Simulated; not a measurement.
# BrClF3, PBE: a self-consistent calculation at fixed positions

Program: an electronic-structure code (development build), plane waves with its own PAW datasets. The cell is a known structure type with other elements put in, then strained and with its atoms displaced. It was generated, and needn't be a real material.

## Input

Lengths are in Å, energies in eV and positions fractional. Keys for the starting density, mixing and convergence are left out.

```yaml
crystal:
  lattice:
    - [4.253692, -0.03687, 0.036257]
    - [-0.03687, 4.068028, -0.021784]
    - [0.036257, -0.021784, 4.342325]
  atoms:
    - { symbol: Br, position: [0.54262, 0.520948, 0.451827] }
    - { symbol: Cl, position: [0.991712, 0.983926, 0.991583] }
    - { symbol: F, position: [0.498475, 0.520541, 0.013172] }
    - { symbol: F, position: [0.967029, 0.456321, 0.542352] }
    - { symbol: F, position: [0.532022, 0.997227, 0.507783] }
kpoints:
  mp_grid: { grid: [4, 5, 4], shift: [0.0, 0.5, 0.5] }
magnetization:
  spin_polarized: false
scf:
  occupations: { method: fermi_dirac }
  lower_state_search: "off"
hamiltonian:
  pseudopotentials: { kind: paw }
  xc: pbe
basis:
  ecutwfc: 420
```

## Result

- Free energy: -6279.2107 eV per cell, -1255.8421 eV per atom (its zero depends on the PAW datasets)
- Energy extrapolated to zero smearing: -6279.1037 eV per cell
- Valence electrons: 35
- k-points at the start of the run: 40
- Spin: not polarised

Electrons near each atom are the smooth valence density's integral over a sphere (radii in Å: Br 1.40, Cl 1.28, F 0.96). The spheres may overlap, only waves up to 11 Å⁻¹ are summed, and the values aren't ionic charges.

| Atom | Electrons |
|---|---|
| Br 1 | 6.23 |
| Cl 2 | 6.00 |
| F 3 | 6.60 |
| F 4 | 6.60 |
| F 5 | 6.62 |

Long-wave Fourier components of the smooth valence density, as its integral over the cell times exp(-iG·r), in electrons:

| h k l | d, Å | Re | Im |
|---|---|---|---|
| 0 0 1 | 4.342 | -4.77 | 0.47 |
| 1 0 0 | 4.253 | -5.04 | 3.73 |
| 0 1 0 | 4.067 | -4.77 | 0.23 |
| 1 0 1 | 3.064 | 0.57 | -0.17 |
| 1 0 -1 | 3.013 | 0.71 | -5.09 |
| 0 1 -1 | 2.983 | -0.44 | 1.78 |
| 1 -1 0 | 2.966 | 0.61 | 1.75 |
| 0 1 1 | 2.953 | 0.49 | 2.26 |
| 1 1 0 | 2.914 | 0.85 | -2.51 |
| 1 -1 1 | 2.471 | 14.6 | -2.83 |
| 1 -1 -1 | 2.427 | 14.7 | 1.59 |
| 1 1 1 | 2.424 | 14.5 | -0.38 |
| 1 1 -1 | 2.415 | 13.9 | 3.56 |
| 0 0 2 | 2.171 | 14.8 | -2.50 |

This state isn't known to be the ground state.
